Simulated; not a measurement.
# Na2Ti2As2, PBE with spin-orbit coupling: a self-consistent calculation at fixed positions

Program: an electronic-structure code (development build), plane waves with its own PAW datasets. The cell is a known structure type with other elements put in, then strained and with its atoms displaced. It was generated, and needn't be a real material.

## Input

Lengths are in Å, energies in eV and positions fractional. Keys for the starting density, mixing and convergence are left out.

```yaml
crystal:
  lattice:
    - [4.011894, 0.02663, -0.057985]
    - [-1.982885, 3.506591, 0.055096]
    - [-0.135824, 0.070604, 9.134933]
  atoms:
    - { symbol: Na, position: [0.968293, 0.991238, 0.004868] }
    - { symbol: Na, position: [0.055391, 0.065922, 0.492089] }
    - { symbol: Ti, position: [0.365729, 0.638881, 0.740713] }
    - { symbol: Ti, position: [0.615223, 0.329343, 0.240614] }
    - { symbol: As, position: [0.321795, 0.64018, 0.2536] }
    - { symbol: As, position: [0.65592, 0.299087, 0.756084] }
kpoints:
  mp_grid: { grid: [5, 5, 2], shift: [0.5, 0.5, 0.5] }
magnetization:
  noncollinear: true
  spin_orbit: true
scf:
  occupations: { method: fermi_dirac, width: 0.0238 }
hamiltonian:
  pseudopotentials: { kind: paw_fr }
  xc: pbe
basis:
  ecutwfc: 420
```

## Result

- Free energy: -17683.3997 eV per cell, -2947.2333 eV per atom (its zero depends on the PAW datasets)
- Energy extrapolated to zero smearing: -17683.3935 eV per cell
- Valence electrons: 72
- k-points at the start of the run: 25
- Spin: spinor wavefunctions, with every site's spin moment under 0.01 μB

Electrons near each atom are the smooth valence density's integral over a sphere (radii in Å: Na 1.40, Ti 1.40, As 1.40). The spheres may overlap, only waves up to 11 Å⁻¹ are summed, and the values aren't ionic charges.

| Atom | Electrons |
|---|---|
| Na 1 | 8.33 |
| Na 2 | 8.34 |
| Ti 3 | 11.21 |
| Ti 4 | 11.29 |
| As 5 | 14.62 |
| As 6 | 14.56 |

Long-wave Fourier components of the smooth valence density, as its integral over the cell times exp(-iG·r), in electrons:

| h k l | d, Å | Re | Im |
|---|---|---|---|
| 0 0 1 | 9.131 | 0.24 | -0.70 |
| 0 0 2 | 4.566 | -28.4 | -0.38 |
| 0 1 0 | 3.519 | -6.14 | -5.42 |
| 1 0 0 | 3.505 | -9.09 | -2.47 |
| 1 -1 0 | 3.464 | -0.35 | 2.98 |
| 0 1 1 | 3.301 | 6.25 | 3.66 |
| 1 0 -1 | 3.292 | 7.79 | 6.07 |
| 1 -1 -1 | 3.275 | -3.21 | 1.30 |
| 0 1 -1 | 3.267 | -4.89 | 0.04 |
| 1 0 1 | 3.252 | -7.52 | 3.71 |
| 1 -1 1 | 3.204 | 2.74 | -2.98 |
| 0 0 3 | 3.044 | -0.44 | -1.56 |
| 0 1 2 | 2.808 | 29.7 | 0.89 |
| 1 -1 -2 | 2.805 | 25.1 | 0.11 |

A later search on this cell and these settings reached a state 46 meV per atom lower, so the state above isn't the ground state.
